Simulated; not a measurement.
# Y2Se4Na, r2SCAN: a self-consistent calculation at fixed positions

Program: an electronic-structure code (development build), plane waves with its own PAW datasets. The cell is a crystal's, with a point defect. It was generated, and needn't be a real material.

## Input

Lengths are in Å, energies in eV and positions fractional. Keys for the starting density, mixing and convergence are left out.

```yaml
crystal:
  lattice:
    - [6.549708, 3.616259, -0.073793]
    - [-2.108481, 3.486779, -0.064387]
    - [2.175371, 1.076562, 6.845888]
  atoms:
    - { symbol: "Y", position: [0.003569, 0.988186, 0.010097] }
    - { symbol: "Y", position: [0.498969, 0.506957, 0.996517] }
    - { symbol: Se, position: [0.237098, 0.510804, 0.77611] }
    - { symbol: Se, position: [0.740812, 0.996731, 0.783086] }
    - { symbol: Se, position: [0.256727, 0.992298, 0.222108] }
    - { symbol: Se, position: [0.763046, 0.491619, 0.214277] }
    - { symbol: Na, position: [0.998973, 0.50522, 0.499238] }
kpoints:
  mp_grid: { grid: [3, 5, 3], shift: [0.0, 0.5, 0.5] }
magnetization:
  spin_polarized: false
scf:
  occupations: { method: fermi_dirac }
  lower_state_search: "off"
hamiltonian:
  pseudopotentials: { kind: paw }
  xc: r2scan
basis:
  ecutwfc: 500
```

## Result

- Free energy: -31132.8653 eV per cell, -4447.5522 eV per atom (its zero depends on the PAW datasets)
- Energy extrapolated to zero smearing: -31132.7921 eV per cell
- Valence electrons: 95
- k-points at the start of the run: 23
- Spin: not polarised

Electrons near each atom are the smooth valence density's integral over a sphere (radii in Å: Y 1.40, Se 1.40, Na 1.40). The spheres may overlap, only waves up to 11 Å⁻¹ are summed, and the values aren't ionic charges.

| Atom | Electrons |
|---|---|
| Y 1 | 8.80 |
| Y 2 | 8.73 |
| Se 3 | 15.04 |
| Se 4 | 15.09 |
| Se 5 | 15.12 |
| Se 6 | 15.07 |
| Na 7 | 8.21 |

Long-wave Fourier components of the smooth valence density, as its integral over the cell times exp(-iG·r), in electrons:

| h k l | d, Å | Re | Im |
|---|---|---|---|
| 1 0 0 | 7.075 | 9.17 | -0.24 |
| 0 0 1 | 6.867 | 21.3 | -0.33 |
| 1 0 1 | 5.990 | -7.88 | 0.02 |
| 1 0 -1 | 4.284 | -7.08 | 1.78 |
| 0 1 0 | 4.070 | -7.24 | 2.16 |
| 2 0 1 | 3.664 | 2.39 | -0.60 |
| 1 0 2 | 3.576 | 6.35 | -0.51 |
| 1 -1 0 | 3.569 | 0.17 | -0.57 |
| 0 1 -1 | 3.551 | 8.02 | 1.36 |
| 2 0 0 | 3.537 | -28.5 | -0.47 |
| 1 1 0 | 3.488 | 3.60 | 0.23 |
| 0 1 1 | 3.453 | 5.81 | -0.03 |
| 1 -1 1 | 3.448 | -28.4 | -0.09 |
| 0 0 2 | 3.433 | -24.9 | -1.04 |

This state isn't known to be the ground state.
